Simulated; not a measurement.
# TbCa2Si2, PBE: a self-consistent calculation at fixed positions

Program: an electronic-structure code (development build), plane waves with its own PAW datasets. The cell is a known structure type with other elements put in, at an estimated volume. It was generated, and needn't be a real material.

## Input

Lengths are in Å, energies in eV and positions fractional. Keys for the starting density, mixing and convergence are left out.

```yaml
crystal:
  lattice:
    - [0.0, 4.425996, 0.0]
    - [4.425996, 0.0, 0.0]
    - [2.212998, 2.212998, -5.463854]
  atoms:
    - { symbol: Tb, position: [0.0, 0.0, 0.0] }
    - { symbol: Ca, position: [0.75, 0.25, 0.5] }
    - { symbol: Ca, position: [0.25, 0.75, 0.5] }
    - { symbol: Si, position: [0.38, 0.38, 0.24] }
    - { symbol: Si, position: [0.62, 0.62, 0.76] }
kpoints:
  mp_grid: { grid: [5, 5, 4], shift: [0.5, 0.5, 0.5] }
magnetization:
  spin_polarized: false
scf:
  occupations: { method: fermi_dirac }
  lower_state_search: "off"
hamiltonian:
  pseudopotentials: { kind: paw }
  xc: pbe
basis:
  ecutwfc: 420
```

## Result

- Free energy: -14843.1886 eV per cell, -2968.6377 eV per atom (its zero depends on the PAW datasets)
- Energy extrapolated to zero smearing: -14842.7318 eV per cell
- Valence electrons: 47
- k-points at the start of the run: 30
- Spin: not polarised

Electrons near each atom are the smooth valence density's integral over a sphere (radii in Å: Tb 1.40, Ca 1.40, Si 1.40). The spheres may overlap, only waves up to 11 Å⁻¹ are summed, and the values aren't ionic charges.

| Atom | Electrons |
|---|---|
| Tb 1 | 16.79 |
| Ca 2 | 8.92 |
| Ca 3 | 8.92 |
| Si 4 | 3.44 |
| Si 5 | 3.44 |

Long-wave Fourier components of the smooth valence density, as its integral over the cell times exp(-iG·r), in electrons:

| h k l | d, Å | Re | Im |
|---|---|---|---|
| 0 1 0 | 4.102 | 11.0 | 0.00 |
| 0 1 1 | 4.102 | 11.0 | 0.00 |
| 1 0 0 | 4.102 | 11.0 | 0.00 |
| 1 0 1 | 4.102 | 11.0 | 0.00 |
| 1 1 1 | 3.130 | 2.77 | 0.00 |
| 1 -1 0 | 3.130 | 2.77 | 0.00 |
| 0 1 2 | 2.812 | 12.4 | 0.00 |
| 0 1 -1 | 2.812 | 12.4 | 0.00 |
| 1 0 2 | 2.812 | 12.4 | 0.00 |
| 1 0 -1 | 2.812 | 12.4 | 0.00 |
| 0 0 2 | 2.732 | 19.5 | 0.00 |
| 1 1 0 | 2.716 | 21.1 | 0.00 |
| 1 1 2 | 2.716 | 21.1 | 0.00 |
| 1 -1 1 | 2.716 | 21.1 | 0.00 |

This state isn't known to be the ground state.
